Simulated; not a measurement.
# P2Tl2O8, a composed functional: a self-consistent calculation at fixed positions

Program: an electronic-structure code (development build), plane waves with its own PAW datasets. The cell is a known structure type with other elements put in, at an estimated volume, with no exact symmetry. It was generated, and needn't be a real material.

## Input

Lengths are in Å, energies in eV and positions fractional. Keys for the starting density, mixing and convergence are left out.

```yaml
crystal:
  lattice:
    - [2.72436832, 4.02696929, 0.00146099]
    - [2.73134355, -4.03166781, -0.011065]
    - [0.01258788, -0.0110579, -7.1188953]
  atoms:
    - { symbol: P, position: [0.36838, 0.661586, 0.742796] }
    - { symbol: P, position: [0.664915, 0.360818, 0.262707] }
    - { symbol: Tl, position: [0.991367, 0.998541, 0.002753] }
    - { symbol: Tl, position: [0.005936, 0.999245, 0.490707] }
    - { symbol: O, position: [0.736597, 0.765018, 0.748495] }
    - { symbol: O, position: [0.284302, 0.229763, 0.251644] }
    - { symbol: O, position: [0.755129, 0.708325, 0.237969] }
    - { symbol: O, position: [0.211176, 0.295512, 0.750737] }
    - { symbol: O, position: [0.245436, 0.744256, 0.930571] }
    - { symbol: O, position: [0.731062, 0.232528, 0.442992] }
    - { symbol: O, position: [0.739687, 0.232797, 0.060548] }
    - { symbol: O, position: [0.260543, 0.756945, 0.567184] }
kpoints:
  mp_grid: { grid: [4, 4, 3], shift: [0.0, 0.0, 0.0] }
magnetization:
  spin_polarized: false
scf:
  occupations: { method: fermi_dirac }
  lower_state_search: "off"
hamiltonian:
  pseudopotentials: { kind: paw }
  xc: { exchange: r2scan, correlation: pbesol }
basis:
  ecutwfc: 500
```

## Result

- Free energy: -29027.6717 eV per cell, -2418.9726 eV per atom (its zero depends on the PAW datasets)
- Energy extrapolated to zero smearing: -29027.6717 eV per cell
- Valence electrons: 84
- k-points at the start of the run: 26
- Spin: not polarised

Electrons near each atom are the smooth valence density's integral over a sphere (radii in Å: P 1.39, Tl 1.40, O 0.95). The spheres may overlap, only waves up to 11 Å⁻¹ are summed, and the values aren't ionic charges.

| Atom | Electrons |
|---|---|
| P 1 | 8.60 |
| P 2 | 8.24 |
| Tl 3 | 11.37 |
| Tl 4 | 11.31 |
| O 5 | 5.81 |
| O 6 | 5.79 |
| O 7 | 5.88 |
| O 8 | 5.82 |
| O 9 | 5.89 |
| O 10 | 5.96 |
| O 11 | 5.84 |
| O 12 | 6.01 |

Long-wave Fourier components of the smooth valence density, as its integral over the cell times exp(-iG·r), in electrons:

| h k l | d, Å | Re | Im |
|---|---|---|---|
| 0 0 1 | 7.119 | -0.12 | -0.12 |
| 0 1 0 | 4.521 | 14.9 | 0.42 |
| 1 0 0 | 4.514 | 14.0 | 0.59 |
| 1 -1 0 | 4.029 | 14.4 | 0.73 |
| 0 1 1 | 3.825 | -12.1 | -0.67 |
| 1 0 1 | 3.814 | 12.3 | 2.08 |
| 1 0 -1 | 3.810 | -10.5 | 0.04 |
| 0 1 -1 | 3.809 | 11.4 | 1.56 |
| 0 0 2 | 3.559 | 5.94 | 0.02 |
| 1 -1 -1 | 3.511 | 10.5 | 2.11 |
| 1 -1 1 | 3.502 | -9.64 | -0.46 |
| 0 1 2 | 2.803 | 17.2 | -0.32 |
| 1 0 2 | 2.797 | 14.5 | 1.15 |
| 1 0 -2 | 2.793 | 12.7 | -0.13 |

This state isn't known to be the ground state.
